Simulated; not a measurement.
# C3N2H10, PBEsol: a self-consistent calculation at fixed positions

Program: an electronic-structure code (development build), plane waves with its own PAW datasets. The system is an isolated atom, molecule or cluster in a periodic box.

## Input

Lengths are in Å, energies in eV and positions fractional. Keys for the starting density, mixing and convergence are left out.

```yaml
crystal:
  lattice:
    - [15.495676, 0.0, 0.0]
    - [0.0, 14.114893, 0.0]
    - [0.0, 0.0, 14.107693]
  atoms:
    - { symbol: C, position: [0.607512918, 0.521680415, 0.575608723] }
    - { symbol: "N", position: [0.521269263, 0.562376213, 0.583811044] }
    - { symbol: C, position: [0.468154265, 0.486315778, 0.537575126] }
    - { symbol: C, position: [0.478413141, 0.494727392, 0.433642558] }
    - { symbol: "N", position: [0.399168296, 0.450055867, 0.383230427] }
    - { symbol: H, position: [0.625215362, 0.52276786, 0.504008155] }
    - { symbol: H, position: [0.6510964, 0.569443567, 0.616769573] }
    - { symbol: H, position: [0.612375015, 0.456698858, 0.606006268] }
    - { symbol: H, position: [0.51759346, 0.616965054, 0.551109129] }
    - { symbol: H, position: [0.39509476, 0.502954711, 0.553403224] }
    - { symbol: H, position: [0.48093505, 0.422517074, 0.561861924] }
    - { symbol: H, position: [0.531915011, 0.452629768, 0.412013699] }
    - { symbol: H, position: [0.483677345, 0.567081972, 0.408916458] }
    - { symbol: H, position: [0.3489036, 0.488129434, 0.407465508] }
    - { symbol: H, position: [0.394618509, 0.383034946, 0.406300363] }
kpoints:
  mp_grid: { grid: [1, 1, 1], shift: [0.0, 0.0, 0.0] }
magnetization:
  spin_polarized: false
scf:
  occupations: { method: fermi_dirac }
  lower_state_search: "off"
hamiltonian:
  pseudopotentials: { kind: paw }
  xc: pbesol
basis:
  ecutwfc: 420
```

## Result

- Free energy: -1653.9912 eV per cell, -110.2661 eV per atom (its zero depends on the PAW datasets)
- Energy extrapolated to zero smearing: -1653.9912 eV per cell
- Valence electrons: 32
- k-points at the start of the run: 1
- Spin: not polarised

Electrons near each atom are the smooth valence density's integral over a sphere (radii in Å: C 1.06, N 1.02, H 0.66). The spheres may overlap, only waves up to 11 Å⁻¹ are summed, and the values aren't ionic charges.

| Atom | Electrons |
|---|---|
| C 1 | 4.83 |
| N 2 | 5.57 |
| C 3 | 4.78 |
| C 4 | 4.70 |
| N 5 | 5.38 |
| H 6 | 0.94 |
| H 7 | 0.85 |
| H 8 | 0.97 |
| H 9 | 1.22 |
| H 10 | 0.79 |
| H 11 | 1.02 |
| H 12 | 0.91 |
| H 13 | 0.89 |
| H 14 | 0.99 |
| H 15 | 0.99 |

Long-wave Fourier components of the smooth valence density, as its integral over the cell times exp(-iG·r), in electrons:

| h k l | d, Å | Re | Im |
|---|---|---|---|
| 1 0 0 | 15.496 | -27.7 | -0.95 |
| 0 1 0 | 14.115 | -29.8 | 0.34 |
| 0 0 1 | 14.108 | -27.1 | 0.47 |
| 1 1 0 | 10.435 | 23.5 | 0.30 |
| 1 -1 0 | 10.435 | 28.1 | 1.35 |
| 1 0 1 | 10.432 | 18.7 | -0.05 |
| 1 0 -1 | 10.432 | 28.4 | 1.04 |
| 0 1 1 | 9.978 | 22.6 | -0.87 |
| 0 1 -1 | 9.978 | 28.0 | -0.08 |
| 1 1 1 | 8.389 | -13.4 | 0.99 |
| 1 1 -1 | 8.389 | -26.9 | -0.65 |
| 1 -1 1 | 8.389 | -21.6 | -0.92 |
| 1 -1 -1 | 8.389 | -26.0 | -1.09 |
| 2 0 0 | 7.748 | 17.4 | 1.97 |

This state isn't known to be the ground state.
